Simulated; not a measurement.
# Au2F11Ca, PBE: a self-consistent calculation at fixed positions

Program: an electronic-structure code (development build), plane waves with its own PAW datasets. The cell is a crystal's, with a point defect. It was generated, and needn't be a real material.

## Input

Lengths are in Å, energies in eV and positions fractional. Keys for the starting density, mixing and convergence are left out.

```yaml
crystal:
  lattice:
    - [4.87198, 0.025722, -0.02177]
    - [0.025722, 4.832503, -0.01203]
    - [-0.036557, -0.020201, 8.200282]
  atoms:
    - { symbol: Au, position: [0.021276, 0.47076, 0.263991] }
    - { symbol: Au, position: [0.5064, 0.038882, 0.732076] }
    - { symbol: F, position: [0.257151, 0.772386, 0.283272] }
    - { symbol: F, position: [0.77212, 0.708441, 0.720977] }
    - { symbol: F, position: [0.729009, 0.263429, 0.28472] }
    - { symbol: F, position: [0.236791, 0.2646, 0.725572] }
    - { symbol: F, position: [0.988573, 0.506478, 0.06274] }
    - { symbol: F, position: [0.515898, 0.956686, 0.945736] }
    - { symbol: F, position: [0.988709, 0.464225, 0.482841] }
    - { symbol: Ca, position: [0.987062, 0.002962, 0.977144] }
    - { symbol: F, position: [0.272337, 0.249466, 0.266014] }
    - { symbol: F, position: [0.22475, 0.702332, 0.700498] }
    - { symbol: F, position: [0.715449, 0.741953, 0.229707] }
    - { symbol: F, position: [0.726648, 0.249325, 0.717744] }
kpoints:
  mp_grid: { grid: [4, 4, 3], shift: [0.5, 0.5, 0.0] }
magnetization:
  spin_polarized: false
scf:
  occupations: { method: fermi_dirac }
  lower_state_search: "off"
hamiltonian:
  pseudopotentials: { kind: paw }
  xc: pbe
basis:
  ecutwfc: 420
```

## Result

- Free energy: -36981.8034 eV per cell, -2641.5574 eV per atom (its zero depends on the PAW datasets)
- Energy extrapolated to zero smearing: -36981.7204 eV per cell
- Valence electrons: 125
- k-points at the start of the run: 24
- Spin: not polarised

Electrons near each atom are the smooth valence density's integral over a sphere (radii in Å: Au 1.40, F 0.96, Ca 1.40). The spheres may overlap, only waves up to 11 Å⁻¹ are summed, and the values aren't ionic charges.

| Atom | Electrons |
|---|---|
| Au 1 | 20.94 |
| Au 2 | 20.73 |
| F 3 | 6.72 |
| F 4 | 6.65 |
| F 5 | 6.81 |
| F 6 | 6.90 |
| F 7 | 7.01 |
| F 8 | 6.85 |
| F 9 | 6.77 |
| Ca 10 | 8.26 |
| F 11 | 7.05 |
| F 12 | 6.62 |
| F 13 | 6.68 |
| F 14 | 7.40 |

Long-wave Fourier components of the smooth valence density, as its integral over the cell times exp(-iG·r), in electrons:

| h k l | d, Å | Re | Im |
|---|---|---|---|
| 0 0 1 | 8.200 | 2.50 | -0.08 |
| 1 0 0 | 4.872 | 11.6 | 0.61 |
| 0 1 0 | 4.832 | -3.23 | -6.04 |
| 1 0 -1 | 4.205 | 3.24 | 30.6 |
| 0 1 -1 | 4.172 | 12.5 | -25.2 |
| 1 0 1 | 4.172 | -1.98 | -24.3 |
| 0 1 1 | 4.154 | 13.9 | 33.8 |
| 0 0 2 | 4.100 | -51.2 | -3.22 |
| 1 1 0 | 3.449 | -36.1 | 1.67 |
| 1 -1 0 | 3.413 | -35.3 | 1.45 |
| 1 1 -1 | 3.190 | 7.59 | -1.59 |
| 1 1 1 | 3.168 | -8.28 | 1.02 |
| 1 -1 -1 | 3.154 | 2.11 | 0.73 |
| 1 0 -2 | 3.151 | 10.6 | 3.17 |

This state isn't known to be the ground state.
